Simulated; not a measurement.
# Zr4As8, r2SCAN: a self-consistent calculation at fixed positions

Program: an electronic-structure code (development build), plane waves with its own PAW datasets. The cell is a slab in vacuum. It was generated, and needn't be a real material.

## Input

Lengths are in Å, energies in eV and positions fractional. Keys for the starting density, mixing and convergence are left out.

```yaml
crystal:
  lattice:
    - [3.630187, 0.0, 0.0]
    - [-0.420652, 6.886547, 0.0]
    - [0.0, 0.0, 18.264194]
  atoms:
    - { symbol: Zr, position: [0.283495, 0.220893, 0.042952] }
    - { symbol: Zr, position: [0.723604, 0.755255, 0.206671] }
    - { symbol: Zr, position: [0.172472, 0.669171, 0.467704] }
    - { symbol: Zr, position: [0.705844, 0.240148, 0.292477] }
    - { symbol: As, position: [0.248381, 0.045981, 0.210289] }
    - { symbol: As, position: [0.775638, 0.931135, 0.041755] }
    - { symbol: As, position: [0.253965, 0.541902, 0.304654] }
    - { symbol: As, position: [0.725002, 0.349035, 0.457136] }
    - { symbol: As, position: [0.244634, 0.059812, 0.412468] }
    - { symbol: As, position: [0.70727, 0.809347, 0.36817] }
    - { symbol: As, position: [0.234123, 0.589889, 0.109523] }
    - { symbol: As, position: [0.72402, 0.369287, 0.143214] }
kpoints:
  mp_grid: { grid: [5, 3, 1], shift: [0.5, 0.5, 0.0] }
magnetization:
  spin_polarized: false
scf:
  occupations: { method: fermi_dirac, width: 0.0247 }
  lower_state_search: "off"
hamiltonian:
  pseudopotentials: { kind: paw }
  xc: r2scan
basis:
  ecutwfc: 500
```

## Result

- Free energy: -55700.6615 eV per cell, -4641.7218 eV per atom (its zero depends on the PAW datasets)
- Energy extrapolated to zero smearing: -55700.6561 eV per cell
- Valence electrons: 168
- k-points at the start of the run: 8
- Spin: not polarised

Electrons near each atom are the smooth valence density's integral over a sphere (radii in Å: Zr 1.40, As 1.40). The spheres may overlap, only waves up to 11 Å⁻¹ are summed, and the values aren't ionic charges.

| Atom | Electrons |
|---|---|
| Zr 1 | 10.00 |
| Zr 2 | 9.99 |
| Zr 3 | 9.93 |
| Zr 4 | 9.96 |
| As 5 | 14.30 |
| As 6 | 14.00 |
| As 7 | 14.18 |
| As 8 | 13.98 |
| As 9 | 14.02 |
| As 10 | 14.20 |
| As 11 | 14.26 |
| As 12 | 14.35 |

Long-wave Fourier components of the smooth valence density, as its integral over the cell times exp(-iG·r), in electrons:

| h k l | d, Å | Re | Im |
|---|---|---|---|
| 0 0 1 | 18.264 | -3.41 | -104 |
| 0 0 2 | 9.132 | 6.44 | 0.04 |
| 0 1 0 | 6.886 | -0.76 | -1.82 |
| 0 1 1 | 6.444 | 5.93 | -0.64 |
| 0 1 -1 | 6.444 | 4.31 | -5.68 |
| 0 0 3 | 6.088 | -5.61 | -40.9 |
| 0 1 2 | 5.498 | -0.58 | 4.80 |
| 0 1 -2 | 5.498 | 8.85 | -12.3 |
| 0 0 4 | 4.566 | -2.91 | 5.84 |
| 0 1 3 | 4.561 | 16.4 | 6.18 |
| 0 1 -3 | 4.561 | 16.1 | 5.60 |
| 0 1 4 | 3.805 | 14.7 | 0.83 |
| 0 1 -4 | 3.805 | 5.35 | -17.8 |
| 0 0 5 | 3.653 | 1.03 | -21.2 |

This state isn't known to be the ground state.
